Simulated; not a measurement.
# Ca4H8, LDA: a self-consistent calculation at fixed positions

Program: an electronic-structure code (development build), plane waves with its own PAW datasets. The cell is strained, with displaced atoms. It was generated, and needn't be a real material.

## Input

Lengths are in Å, energies in eV and positions fractional. Keys for the starting density, mixing and convergence are left out.

```yaml
crystal:
  lattice:
    - [6.062579, -0.133057, 0.040631]
    - [-0.079857, 3.672545, 0.044851]
    - [0.046128, 0.084841, 6.723373]
  atoms:
    - { symbol: Ca, position: [0.256159, 0.256057, 0.883018] }
    - { symbol: Ca, position: [0.230731, 0.751225, 0.387495] }
    - { symbol: Ca, position: [0.769648, 0.249999, 0.603003] }
    - { symbol: Ca, position: [0.745496, 0.742528, 0.105409] }
    - { symbol: H, position: [0.620466, 0.257803, 0.979254] }
    - { symbol: H, position: [0.867911, 0.754188, 0.489086] }
    - { symbol: H, position: [0.140346, 0.229582, 0.543248] }
    - { symbol: H, position: [0.375795, 0.741253, 0.028432] }
    - { symbol: H, position: [0.982431, 0.256196, 0.146479] }
    - { symbol: H, position: [0.517797, 0.765991, 0.667162] }
    - { symbol: H, position: [0.476685, 0.240089, 0.338648] }
    - { symbol: H, position: [0.039547, 0.76167, 0.845577] }
kpoints:
  mp_grid: { grid: [3, 5, 3], shift: [0.0, 0.0, 0.0] }
magnetization:
  spin_polarized: false
scf:
  occupations: { method: tetrahedron }
  lower_state_search: "off"
hamiltonian:
  pseudopotentials: { kind: paw }
  xc: lda
basis:
  ecutwfc: 420
```

## Result

- Free energy: -7221.7847 eV per cell, -601.8154 eV per atom (its zero depends on the PAW datasets)
- Valence electrons: 48
- k-points at the start of the run: 23
- Spin: not polarised

Electrons near each atom are the smooth valence density's integral over a sphere (radii in Å: Ca 1.40, H 0.66). The spheres may overlap, only waves up to 11 Å⁻¹ are summed, and the values aren't ionic charges.

| Atom | Electrons |
|---|---|
| Ca 1 | 8.51 |
| Ca 2 | 8.48 |
| Ca 3 | 8.51 |
| Ca 4 | 8.49 |
| H 5 | 0.65 |
| H 6 | 0.67 |
| H 7 | 0.66 |
| H 8 | 0.64 |
| H 9 | 0.61 |
| H 10 | 0.59 |
| H 11 | 0.60 |
| H 12 | 0.61 |

Long-wave Fourier components of the smooth valence density, as the integral over the cell of the density times exp(-iG·r), in electrons:

| h k l | d, Å | Re | Im |
|---|---|---|---|
| 0 0 1 | 6.721 | -0.06 | 0.30 |
| 1 0 0 | 6.058 | 1.29 | -0.24 |
| 1 0 1 | 4.532 | -1.94 | 0.07 |
| 1 0 -1 | 4.468 | -2.77 | -0.04 |
| 0 1 0 | 3.669 | -0.30 | 0.00 |
| 0 0 2 | 3.361 | 6.81 | -0.09 |
| 0 1 1 | 3.255 | 12.3 | 0.58 |
| 1 -1 0 | 3.201 | 0.15 | -0.26 |
| 0 1 -1 | 3.187 | -13.5 | 0.32 |
| 1 1 0 | 3.079 | -0.03 | -0.07 |
| 2 0 0 | 3.029 | -19.6 | 0.01 |
| 1 0 2 | 2.957 | 21.8 | 1.32 |
| 1 0 -2 | 2.921 | -20.8 | 1.80 |
| 1 -1 -1 | 2.906 | 15.4 | -0.60 |

This state isn't known to be the ground state.
